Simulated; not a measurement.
# Mg3Au3Gd3, a composed functional: a self-consistent calculation at fixed positions

Program: an electronic-structure code (development build), plane waves with its own PAW datasets. The cell is strained, with displaced atoms. It was generated, and needn't be a real material.

## Input

Lengths are in Å, energies in eV and positions fractional. Keys for the starting density, mixing and convergence are left out.

```yaml
crystal:
  lattice:
    - [3.834986, 6.618419, 0.027758]
    - [-3.728731, 6.557073, -0.014763]
    - [0.023204, 0.004094, 4.155667]
  atoms:
    - { symbol: Mg, position: [0.777544, 0.211681, 0.5064] }
    - { symbol: Mg, position: [0.249027, 0.997462, 0.491626] }
    - { symbol: Mg, position: [0.017492, 0.743864, 0.514433] }
    - { symbol: Au, position: [0.00034, 0.997561, 0.957624] }
    - { symbol: Au, position: [0.333531, 0.344705, 0.482561] }
    - { symbol: Au, position: [0.640131, 0.674862, 0.470803] }
    - { symbol: Gd, position: [0.42514, 0.600704, 0.991645] }
    - { symbol: Gd, position: [0.60621, 0.955157, 0.978039] }
    - { symbol: Gd, position: [0.013465, 0.389751, 0.987071] }
kpoints:
  mp_grid: { grid: [3, 3, 4], shift: [0.0, 0.0, 0.0] }
magnetization:
  spin_polarized: false
scf:
  occupations: { method: cold, width: 0.0291 }
  lower_state_search: "off"
hamiltonian:
  pseudopotentials: { kind: paw }
  xc: { exchange: rpbe, correlation: vwn5 }
basis:
  ecutwfc: 420
```

## Result

- Free energy: -73827.3233 eV per cell, -8203.0359 eV per atom (its zero depends on the PAW datasets)
- Energy extrapolated to zero smearing: -73827.3237 eV per cell
- Valence electrons: 141
- k-points at the start of the run: 19
- Spin: not polarised

Electrons near each atom are the smooth valence density's integral over a sphere (radii in Å: Mg 1.40, Au 1.40, Gd 1.40). The spheres may overlap, only waves up to 11 Å⁻¹ are summed, and the values aren't ionic charges.

| Atom | Electrons |
|---|---|
| Mg 1 | 9.09 |
| Mg 2 | 9.10 |
| Mg 3 | 9.07 |
| Au 4 | 18.08 |
| Au 5 | 17.94 |
| Au 6 | 18.07 |
| Gd 7 | 15.94 |
| Gd 8 | 15.92 |
| Gd 9 | 15.88 |

Long-wave Fourier components of the smooth valence density, as its integral over the cell times exp(-iG·r), in electrons:

| h k l | d, Å | Re | Im |
|---|---|---|---|
| 1 0 0 | 6.605 | -2.38 | -1.52 |
| 1 1 0 | 6.587 | 0.86 | -5.12 |
| 0 1 0 | 6.513 | 1.02 | 5.37 |
| 0 0 1 | 4.155 | 0.25 | 3.81 |
| 2 1 0 | 3.825 | 19.2 | -2.63 |
| 1 -1 0 | 3.781 | 22.5 | 21.5 |
| 1 2 0 | 3.771 | 18.6 | 6.44 |
| 1 0 1 | 3.534 | 10.3 | 8.93 |
| 1 1 1 | 3.518 | 4.57 | -0.69 |
| 0 1 -1 | 3.517 | 9.42 | -3.49 |
| 1 1 -1 | 3.512 | 8.65 | -8.26 |
| 1 0 -1 | 3.501 | 11.5 | -2.45 |
| 0 1 1 | 3.490 | 9.96 | 7.33 |
| 2 0 0 | 3.303 | 17.5 | -4.47 |

A later search on this cell and these settings reached a state 2.9 meV per atom lower, so the state above isn't the ground state.
